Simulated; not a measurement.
# Na2Fe2Cl6, r2SCAN: a self-consistent calculation at fixed positions

Program: an electronic-structure code (development build), plane waves with its own PAW datasets. The cell is a known structure type with other elements put in, then strained and with its atoms displaced. It was generated, and needn't be a real material.

## Input

Lengths are in Å, energies in eV and positions fractional. Keys for the starting density, mixing and convergence are left out.

```yaml
crystal:
  lattice:
    - [3.817451, 0.010474, -0.008867]
    - [1.891686, -6.177535, 0.032248]
    - [0.021079, 0.053601, -9.160992]
  atoms:
    - { symbol: Na, position: [0.761469, 0.500777, 0.758644] }
    - { symbol: Na, position: [0.250402, 0.496263, 0.245222] }
    - { symbol: Fe, position: [0.012761, 0.995038, 0.019664], spin: 4.0 }
    - { symbol: Fe, position: [0.047048, 0.978979, 0.48709], spin: -4.0 }
    - { symbol: Cl, position: [0.078044, 0.847053, 0.756228] }
    - { symbol: Cl, position: [0.922223, 0.165314, 0.249961] }
    - { symbol: Cl, position: [0.614717, 0.759838, 0.03184] }
    - { symbol: Cl, position: [0.375538, 0.259684, 0.541098] }
    - { symbol: Cl, position: [0.360486, 0.259054, 0.937225] }
    - { symbol: Cl, position: [0.632833, 0.718133, 0.457014] }
kpoints:
  mp_grid: { grid: [5, 3, 2], shift: [0.5, 0.0, 0.0] }
magnetization:
  spin_polarized: true
scf:
  occupations: { method: cold, width: 0.0221 }
hamiltonian:
  pseudopotentials: { kind: paw }
  xc: r2scan
basis:
  ecutwfc: 500
```

## Result

- Free energy: -18464.3642 eV per cell, -1846.4364 eV per atom (its zero depends on the PAW datasets)
- Energy extrapolated to zero smearing: -18464.3642 eV per cell
- Valence electrons: 92
- k-points at the start of the run: 16
- Spin: collinear
- Total spin moment of the cell: about 0.0 μB

Electrons near each atom are the smooth valence density's integral over a sphere (radii in Å: Na 1.40, Fe 1.40, Cl 1.28). The spheres may overlap, only waves up to 11 Å⁻¹ are summed, and the values aren't ionic charges. The spin moments are the program's own, from other spheres that don't overlap.

| Atom | Electrons | Spin moment, μB |
|---|---|---|
| Na 1 | 8.18 | 0.00 |
| Na 2 | 8.17 | 0.00 |
| Fe 3 | 15.09 | 3.49 |
| Fe 4 | 14.91 | -3.53 |
| Cl 5 | 6.25 | 0.00 |
| Cl 6 | 6.31 | 0.01 |
| Cl 7 | 6.30 | 0.07 |
| Cl 8 | 6.24 | -0.06 |
| Cl 9 | 6.25 | 0.06 |
| Cl 10 | 6.26 | -0.07 |

Long-wave Fourier components of the smooth valence density, as its integral over the cell times exp(-iG·r), in electrons:

| h k l | d, Å | Re | Im |
|---|---|---|---|
| 0 0 1 | 9.160 | 0.74 | -1.88 |
| 0 1 0 | 6.182 | 17.5 | 1.79 |
| 0 1 -1 | 5.153 | 4.25 | 1.62 |
| 0 1 1 | 5.097 | -2.29 | -3.18 |
| 0 0 2 | 4.580 | 18.2 | 1.46 |
| 0 1 -2 | 3.701 | 32.6 | 4.92 |
| 0 1 2 | 3.660 | 32.5 | 1.20 |
| 1 0 0 | 3.653 | 20.0 | -5.02 |
| 1 1 0 | 3.642 | 19.4 | -3.24 |
| 1 0 1 | 3.402 | -6.43 | -0.03 |
| 1 1 1 | 3.385 | 5.84 | -2.08 |
| 1 0 -1 | 3.384 | 7.74 | 4.49 |
| 1 1 -1 | 3.383 | -6.69 | 4.48 |
| 0 2 0 | 3.091 | 18.5 | 4.13 |

This state isn't known to be the ground state.
